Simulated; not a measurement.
# Pt4Si4Eu4, PBEsol: a self-consistent calculation at fixed positions

Program: an electronic-structure code (development build), plane waves with its own PAW datasets. The cell is a known structure type with other elements put in, at an estimated volume. It was generated, and needn't be a real material.

## Input

Lengths are in Å, energies in eV and positions fractional. Keys for the starting density, mixing and convergence are left out.

```yaml
crystal:
  lattice:
    - [7.282853, 0.0, 0.0]
    - [0.0, 4.275364, 0.0]
    - [0.0, 0.0, 8.318855]
  atoms:
    - { symbol: Pt, position: [0.1456, 0.25, 0.5617] }
    - { symbol: Pt, position: [0.3544, 0.75, 0.0617] }
    - { symbol: Pt, position: [0.6456, 0.25, 0.9383] }
    - { symbol: Pt, position: [0.8544, 0.75, 0.4383] }
    - { symbol: Si, position: [0.7693, 0.25, 0.6284] }
    - { symbol: Si, position: [0.7307, 0.75, 0.1284] }
    - { symbol: Si, position: [0.2693, 0.25, 0.8716] }
    - { symbol: Si, position: [0.2307, 0.75, 0.3716] }
    - { symbol: Eu, position: [0.0257, 0.25, 0.1735] }
    - { symbol: Eu, position: [0.4743, 0.75, 0.6735] }
    - { symbol: Eu, position: [0.5257, 0.25, 0.3265] }
    - { symbol: Eu, position: [0.9743, 0.75, 0.8265] }
kpoints:
  mp_grid: { grid: [3, 4, 2], shift: [0.0, 0.5, 0.5] }
magnetization:
  spin_polarized: false
scf:
  occupations: { method: fermi_dirac }
  lower_state_search: "off"
hamiltonian:
  pseudopotentials: { kind: paw }
  xc: pbesol
basis:
  ecutwfc: 420
```

## Result

- Free energy: -86663.2600 eV per cell, -7221.9383 eV per atom (its zero depends on the PAW datasets)
- Energy extrapolated to zero smearing: -86661.5832 eV per cell
- Valence electrons: 156
- k-points at the start of the run: 4
- Spin: not polarised

Electrons near each atom are the smooth valence density's integral over a sphere (radii in Å: Pt 1.40, Si 1.40, Eu 1.40). The spheres may overlap, only waves up to 11 Å⁻¹ are summed, and the values aren't ionic charges.

| Atom | Electrons |
|---|---|
| Pt 1 | 16.81 |
| Pt 2 | 16.81 |
| Pt 3 | 16.81 |
| Pt 4 | 16.81 |
| Si 5 | 3.20 |
| Si 6 | 3.20 |
| Si 7 | 3.20 |
| Si 8 | 3.20 |
| Eu 9 | 14.73 |
| Eu 10 | 14.73 |
| Eu 11 | 14.73 |
| Eu 12 | 14.73 |

Long-wave Fourier components of the smooth valence density, as the integral over the cell of the density times exp(-iG·r), in electrons:

| h k l | d, Å | Re | Im |
|---|---|---|---|
| 1 0 1 | 5.480 | -10.2 | 0.00 |
| 1 0 -1 | 5.480 | -10.2 | 0.00 |
| 0 0 2 | 4.159 | 10.9 | 0.00 |
| 0 1 1 | 3.803 | -15.9 | 0.00 |
| 0 1 -1 | 3.803 | 15.9 | 0.00 |
| 2 0 0 | 3.641 | 23.0 | 0.00 |
| 1 0 2 | 3.612 | -27.4 | 0.00 |
| 1 0 -2 | 3.612 | 27.4 | 0.00 |
| 1 1 1 | 3.371 | 28.2 | 0.00 |
| 1 1 -1 | 3.371 | 28.2 | 0.00 |
| 1 -1 1 | 3.371 | -28.2 | 0.00 |
| 1 -1 -1 | 3.371 | -28.2 | 0.00 |
| 2 0 1 | 3.336 | 4.64 | 0.00 |
| 2 0 -1 | 3.336 | -4.64 | 0.00 |

This state isn't known to be the ground state. Spin polarisation was switched off, and a magnetic state may lie much lower.
